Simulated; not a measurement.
# HfOs, PBE: a self-consistent calculation at fixed positions

Program: an electronic-structure code (development build), plane waves with its own PAW datasets. The cell is a known structure type with other elements put in, then strained and with its atoms displaced. It was generated, and needn't be a real material.

## Input

Lengths are in Å, energies in eV and positions fractional. Keys for the starting density, mixing and convergence are left out.

```yaml
crystal:
  lattice:
    - [3.503938, -0.030107, -0.017706]
    - [-0.030107, 3.44878, 0.014677]
    - [-0.017706, 0.014677, 3.307122]
  atoms:
    - { symbol: Hf, position: [0.471572, 0.486666, 0.526509] }
    - { symbol: Os, position: [0.002933, 0.978202, 0.004252] }
kpoints:
  mp_grid: { grid: [5, 5, 5], shift: [0.0, 0.0, 0.5] }
magnetization:
  spin_polarized: false
scf:
  occupations: { method: fermi_dirac }
  lower_state_search: "off"
hamiltonian:
  pseudopotentials: { kind: paw }
  xc: pbe
basis:
  ecutwfc: 420
```

## Result

- Free energy: -27106.7527 eV per cell, -13553.3764 eV per atom (its zero depends on the PAW datasets)
- Energy extrapolated to zero smearing: -27106.7460 eV per cell
- Valence electrons: 42
- k-points at the start of the run: 63
- Spin: not polarised

Electrons near each atom are the smooth valence density's integral over a sphere (radii in Å: Hf 1.40, Os 1.40). The spheres may overlap, only waves up to 11 Å⁻¹ are summed, and the values aren't ionic charges.

| Atom | Electrons |
|---|---|
| Hf 1 | 23.89 |
| Os 2 | 14.65 |

Long-wave Fourier components of the smooth valence density, as its integral over the cell times exp(-iG·r), in electrons:

| h k l | d, Å | Re | Im |
|---|---|---|---|
| 1 0 0 | 3.503 | -8.24 | -3.61 |
| 0 1 0 | 3.448 | -8.55 | -0.16 |
| 0 0 1 | 3.307 | -8.21 | 2.81 |
| 1 -1 0 | 2.479 | 22.0 | 0.31 |
| 1 1 0 | 2.437 | 21.2 | 4.65 |
| 1 0 -1 | 2.417 | 20.7 | 5.01 |
| 0 1 1 | 2.397 | 21.3 | -0.45 |
| 1 0 1 | 2.393 | 21.3 | -0.14 |
| 0 1 -1 | 2.377 | 20.7 | 4.68 |
| 1 -1 -1 | 1.996 | -6.74 | -3.77 |
| 1 -1 1 | 1.971 | -7.10 | -0.03 |
| 1 1 -1 | 1.963 | -6.00 | -4.23 |
| 1 1 1 | 1.961 | -6.99 | -0.69 |
| 2 0 0 | 1.752 | 13.3 | 3.42 |

This state isn't known to be the ground state.
